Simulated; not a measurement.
# SeO2Ho2, PBE: a self-consistent calculation at fixed positions

Program: an electronic-structure code (development build), plane waves with its own PAW datasets. The cell is a known structure type with other elements put in, at an estimated volume. It was generated, and needn't be a real material.

## Input

Lengths are in Å, energies in eV and positions fractional. Keys for the starting density, mixing and convergence are left out.

```yaml
crystal:
  lattice:
    - [1.953463, 3.383495, 0.0]
    - [-1.953463, 3.383495, 0.0]
    - [0.0, 0.0, 6.956841]
  atoms:
    - { symbol: Se, position: [0.0, 0.0, 0.0] }
    - { symbol: O, position: [0.3333, 0.3334, 0.62] }
    - { symbol: O, position: [0.6667, 0.6666, 0.38] }
    - { symbol: Ho, position: [0.3333, 0.3334, 0.29] }
    - { symbol: Ho, position: [0.6667, 0.6666, 0.71] }
kpoints:
  mp_grid: { grid: [5, 5, 3], shift: [0.0, 0.0, 0.0] }
magnetization:
  spin_polarized: false
scf:
  occupations: { method: gaussian, width: 0.0521 }
  lower_state_search: "off"
hamiltonian:
  pseudopotentials: { kind: paw }
  xc: pbe
basis:
  ecutwfc: 420
```

## Result

- Free energy: -29245.6554 eV per cell, -5849.1311 eV per atom (its zero depends on the PAW datasets)
- Energy extrapolated to zero smearing: -29245.6206 eV per cell
- Valence electrons: 70
- k-points at the start of the run: 24
- Spin: not polarised

Electrons near each atom are the smooth valence density's integral over a sphere (radii in Å: Se 1.40, O 0.95, Ho 1.40). The spheres may overlap, only waves up to 11 Å⁻¹ are summed, and the values aren't ionic charges.

| Atom | Electrons |
|---|---|
| Se 1 | 15.05 |
| O 2 | 5.63 |
| O 3 | 5.63 |
| Ho 4 | 18.95 |
| Ho 5 | 18.95 |

Long-wave Fourier components of the smooth valence density, as its integral over the cell times exp(-iG·r), in electrons:

| h k l | d, Å | Re | Im |
|---|---|---|---|
| 0 0 1 | 6.957 | -2.98 | 0.00 |
| 0 0 2 | 3.478 | -13.4 | 0.00 |
| 0 1 0 | 3.384 | -7.80 | 0.00 |
| 1 0 0 | 3.384 | -7.77 | 0.00 |
| 1 1 0 | 3.384 | -7.77 | 0.00 |
| 0 1 1 | 3.043 | 0.30 | 0.00 |
| 0 1 -1 | 3.043 | 35.3 | 0.00 |
| 1 0 1 | 3.043 | 0.28 | 0.00 |
| 1 0 -1 | 3.043 | 35.3 | 0.00 |
| 1 1 1 | 3.043 | 35.3 | 0.00 |
| 1 1 -1 | 3.043 | 0.28 | 0.00 |
| 0 1 2 | 2.425 | 22.1 | 0.00 |
| 0 1 -2 | 2.425 | 16.1 | 0.00 |
| 1 0 2 | 2.425 | 22.1 | 0.00 |

This state isn't known to be the ground state.
